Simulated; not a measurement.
# C4Sr2B3, PBE: a self-consistent calculation at fixed positions

Program: an electronic-structure code (development build), plane waves with its own PAW datasets. The cell is a crystal's, with a point defect. It was generated, and needn't be a real material.

## Input

Lengths are in Å, energies in eV and positions fractional. Keys for the starting density, mixing and convergence are left out.

```yaml
crystal:
  lattice:
    - [-1.794414, 1.776247, 4.778072]
    - [3.493129, 0.032139, -0.046302]
    - [0.064278, 7.078077, 0.033028]
  atoms:
    - { symbol: C, position: [0.737925, 0.409116, 0.30121] }
    - { symbol: C, position: [0.731065, 0.403084, 0.819593] }
    - { symbol: C, position: [0.262172, 0.621289, 0.168769] }
    - { symbol: C, position: [0.261967, 0.663702, 0.6996] }
    - { symbol: Sr, position: [0.989757, 0.990382, 0.004183] }
    - { symbol: Sr, position: [0.995694, 0.053284, 0.491069] }
    - { symbol: B, position: [0.504493, 0.298826, 0.626852] }
    - { symbol: B, position: [0.495542, 0.209624, 0.124342] }
    - { symbol: B, position: [0.480819, 0.732976, 0.887689] }
kpoints:
  mp_grid: { grid: [4, 6, 3], shift: [0.5, 0.5, 0.5] }
magnetization:
  spin_polarized: false
scf:
  occupations: { method: fermi_dirac }
  lower_state_search: "off"
hamiltonian:
  pseudopotentials: { kind: paw }
  xc: pbe
basis:
  ecutwfc: 420
```

## Result

- Free energy: -8547.9996 eV per cell, -949.7777 eV per atom (its zero depends on the PAW datasets)
- Energy extrapolated to zero smearing: -8547.9452 eV per cell
- Valence electrons: 45
- k-points at the start of the run: 36
- Spin: not polarised

Electrons near each atom are the smooth valence density's integral over a sphere (radii in Å: C 1.06, Sr 1.40, B 1.15). The spheres may overlap, only waves up to 11 Å⁻¹ are summed, and the values aren't ionic charges.

| Atom | Electrons |
|---|---|
| C 1 | 3.32 |
| C 2 | 3.48 |
| C 3 | 3.50 |
| C 4 | 3.41 |
| Sr 5 | 8.25 |
| Sr 6 | 8.14 |
| B 7 | 2.34 |
| B 8 | 2.42 |
| B 9 | 2.53 |

Long-wave Fourier components of the smooth valence density, as its integral over the cell times exp(-iG·r), in electrons:

| h k l | d, Å | Re | Im |
|---|---|---|---|
| 0 0 1 | 6.610 | 2.93 | 1.04 |
| 1 0 0 | 4.745 | 6.61 | 0.34 |
| 1 0 1 | 4.740 | -1.08 | -2.29 |
| 1 0 -1 | 3.332 | -1.52 | 1.21 |
| 1 0 2 | 3.326 | 3.70 | 1.88 |
| 1 -1 0 | 3.306 | 3.91 | -0.42 |
| 0 0 2 | 3.305 | 3.36 | -1.32 |
| 0 1 0 | 3.249 | 2.27 | -1.43 |
| 0 1 1 | 3.102 | -1.42 | 2.28 |
| 1 -1 1 | 3.082 | -0.86 | -0.94 |
| 1 -1 -1 | 2.846 | 0.01 | -0.05 |
| 0 1 -1 | 2.759 | 1.05 | 2.86 |
| 2 0 1 | 2.540 | 0.17 | 0.65 |
| 0 1 2 | 2.509 | 11.5 | -1.52 |

This state isn't known to be the ground state.
